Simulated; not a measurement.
# Ru7Sb7, PBE: a self-consistent calculation at fixed positions

Program: an electronic-structure code (development build), plane waves with its own PAW datasets. The system is an isolated atom, molecule or cluster in a periodic box.

## Input

Lengths are in Å, energies in eV and positions fractional. Keys for the starting density, mixing and convergence are left out.

```yaml
crystal:
  lattice:
    - [18.12595, 0.0, 0.0]
    - [0.0, 17.59609, 0.0]
    - [0.0, 0.0, 17.409309]
  atoms:
    - { symbol: Ru, position: [0.543301782, 0.337389024, 0.415756049] }
    - { symbol: Ru, position: [0.327526416, 0.4774955, 0.368234907] }
    - { symbol: Ru, position: [0.499958447, 0.488142856, 0.471839573] }
    - { symbol: Ru, position: [0.339407651, 0.456037176, 0.547293686] }
    - { symbol: Ru, position: [0.487680891, 0.662610976, 0.473287461] }
    - { symbol: Sb, position: [0.406113764, 0.378446005, 0.437843439] }
    - { symbol: Sb, position: [0.402874375, 0.376610921, 0.658991198] }
    - { symbol: Sb, position: [0.435187641, 0.569359049, 0.359993618] }
    - { symbol: Sb, position: [0.428768352, 0.56666972, 0.572166497] }
    - { symbol: Sb, position: [0.57274003, 0.459470963, 0.341008802] }
    - { symbol: Ru, position: [0.672473584, 0.503891459, 0.571272403] }
    - { symbol: Ru, position: [0.5126273, 0.468499854, 0.64996586] }
    - { symbol: Sb, position: [0.577989995, 0.391040797, 0.543178592] }
    - { symbol: Sb, position: [0.612080662, 0.578430396, 0.466670522] }
kpoints:
  mp_grid: { grid: [1, 1, 1], shift: [0.0, 0.0, 0.0] }
magnetization:
  spin_polarized: false
scf:
  occupations: { method: fermi_dirac }
  lower_state_search: "off"
hamiltonian:
  pseudopotentials: { kind: paw }
  xc: pbe
total_charge: -1
basis:
  ecutwfc: 420
```

## Result

- Free energy: -86525.1588 eV per cell, -6180.3685 eV per atom (its zero depends on the PAW datasets)
- Energy extrapolated to zero smearing: -86524.7724 eV per cell
- Valence electrons: 218
- k-points at the start of the run: 1
- Spin: not polarised

Electrons near each atom are the smooth valence density's integral over a sphere (radii in Å: Ru 1.40, Sb 1.40). The spheres may overlap, only waves up to 11 Å⁻¹ are summed, and the values aren't ionic charges.

| Atom | Electrons |
|---|---|
| Ru 1 | 15.12 |
| Ru 2 | 14.94 |
| Ru 3 | 15.45 |
| Ru 4 | 14.95 |
| Ru 5 | 14.92 |
| Sb 6 | 13.24 |
| Sb 7 | 13.06 |
| Sb 8 | 13.13 |
| Sb 9 | 13.25 |
| Sb 10 | 13.09 |
| Ru 11 | 14.91 |
| Ru 12 | 14.97 |
| Sb 13 | 13.31 |
| Sb 14 | 13.20 |

Long-wave Fourier components of the smooth valence density, as its integral over the cell times exp(-iG·r), in electrons:

| h k l | d, Å | Re | Im |
|---|---|---|---|
| 1 0 0 | 18.126 | -175 | -15.0 |
| 0 1 0 | 17.596 | -181 | -24.8 |
| 0 0 1 | 17.409 | -175 | -10.4 |
| 1 1 0 | 12.626 | 136 | 31.4 |
| 1 -1 0 | 12.626 | 149 | -6.02 |
| 1 0 1 | 12.556 | 136 | 17.4 |
| 1 0 -1 | 12.556 | 143 | -0.63 |
| 0 1 1 | 12.376 | 149 | 23.3 |
| 0 1 -1 | 12.376 | 139 | 8.99 |
| 1 1 1 | 10.221 | -107 | -28.9 |
| 1 1 -1 | 10.221 | -109 | -9.14 |
| 1 -1 1 | 10.221 | -108 | 2.92 |
| 1 -1 -1 | 10.221 | -127 | 5.77 |
| 2 0 0 | 9.063 | 81.2 | 16.5 |

This state isn't known to be the ground state.
